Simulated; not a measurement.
# Cs2Y2Cd2Se6, PBEsol: a self-consistent calculation at fixed positions

Program: an electronic-structure code (development build), plane waves with its own PAW datasets. The cell is strained, with displaced atoms. It was generated, and needn't be a real material.

## Input

Lengths are in Å, energies in eV and positions fractional. Keys for the starting density, mixing and convergence are left out.

```yaml
crystal:
  lattice:
    - [4.099408, -0.026686, 0.013753]
    - [2.099502, -7.759923, 0.008046]
    - [-0.0359, 0.001636, -10.741944]
  atoms:
    - { symbol: Cs, position: [0.769598, 0.525683, 0.767606] }
    - { symbol: Cs, position: [0.241, 0.47792, 0.258763] }
    - { symbol: "Y", position: [0.967342, 0.982232, 0.99529] }
    - { symbol: "Y", position: [0.015915, 0.989718, 0.473718] }
    - { symbol: Cd, position: [0.524673, 0.088983, 0.769451] }
    - { symbol: Cd, position: [0.53832, 0.882083, 0.241789] }
    - { symbol: Se, position: [0.422579, 0.236831, 0.952243] }
    - { symbol: Se, position: [0.562717, 0.765529, 0.454533] }
    - { symbol: Se, position: [0.657595, 0.727554, 0.059963] }
    - { symbol: Se, position: [0.355458, 0.238232, 0.552662] }
    - { symbol: Se, position: [0.027338, 0.860771, 0.752896] }
    - { symbol: Se, position: [0.954639, 0.118496, 0.23643] }
kpoints:
  mp_grid: { grid: [5, 3, 2], shift: [0.5, 0.0, 0.5] }
magnetization:
  spin_polarized: false
scf:
  occupations: { method: fermi_dirac }
  lower_state_search: "off"
hamiltonian:
  pseudopotentials: { kind: paw }
  xc: pbesol
basis:
  ecutwfc: 420
```

## Result

- Free energy: -67689.1867 eV per cell, -5640.7656 eV per atom (its zero depends on the PAW datasets)
- Energy extrapolated to zero smearing: -67689.1867 eV per cell
- Valence electrons: 176
- k-points at the start of the run: 15
- Spin: not polarised

Electrons near each atom are the smooth valence density's integral over a sphere (radii in Å: Cs 1.40, Y 1.40, Cd 1.40, Se 1.40). The spheres may overlap, only waves up to 11 Å⁻¹ are summed, and the values aren't ionic charges.

| Atom | Electrons |
|---|---|
| Cs 1 | 6.72 |
| Cs 2 | 6.70 |
| Y 3 | 8.94 |
| Y 4 | 8.96 |
| Cd 5 | 19.12 |
| Cd 6 | 19.08 |
| Se 7 | 15.27 |
| Se 8 | 15.24 |
| Se 9 | 15.23 |
| Se 10 | 15.04 |
| Se 11 | 15.20 |
| Se 12 | 15.14 |

Long-wave Fourier components of the smooth valence density, as its integral over the cell times exp(-iG·r), in electrons:

| h k l | d, Å | Re | Im |
|---|---|---|---|
| 0 0 1 | 10.742 | 5.18 | -1.88 |
| 0 1 0 | 7.746 | 56.2 | 5.69 |
| 0 1 -1 | 6.284 | -16.8 | -1.60 |
| 0 1 1 | 6.282 | 17.3 | -0.67 |
| 0 0 2 | 5.371 | -13.0 | 3.00 |
| 0 1 -2 | 4.414 | -19.8 | -7.37 |
| 0 1 2 | 4.413 | -15.5 | 0.49 |
| 1 1 0 | 3.975 | -26.4 | 5.50 |
| 1 0 0 | 3.950 | -29.4 | 7.76 |
| 0 2 0 | 3.873 | -20.7 | -1.49 |
| 1 1 -1 | 3.736 | 32.9 | 9.69 |
| 1 1 1 | 3.720 | -34.7 | 7.28 |
| 1 0 -1 | 3.715 | -8.13 | 12.6 |
| 1 0 1 | 3.700 | 8.33 | 11.8 |

This state isn't known to be the ground state.
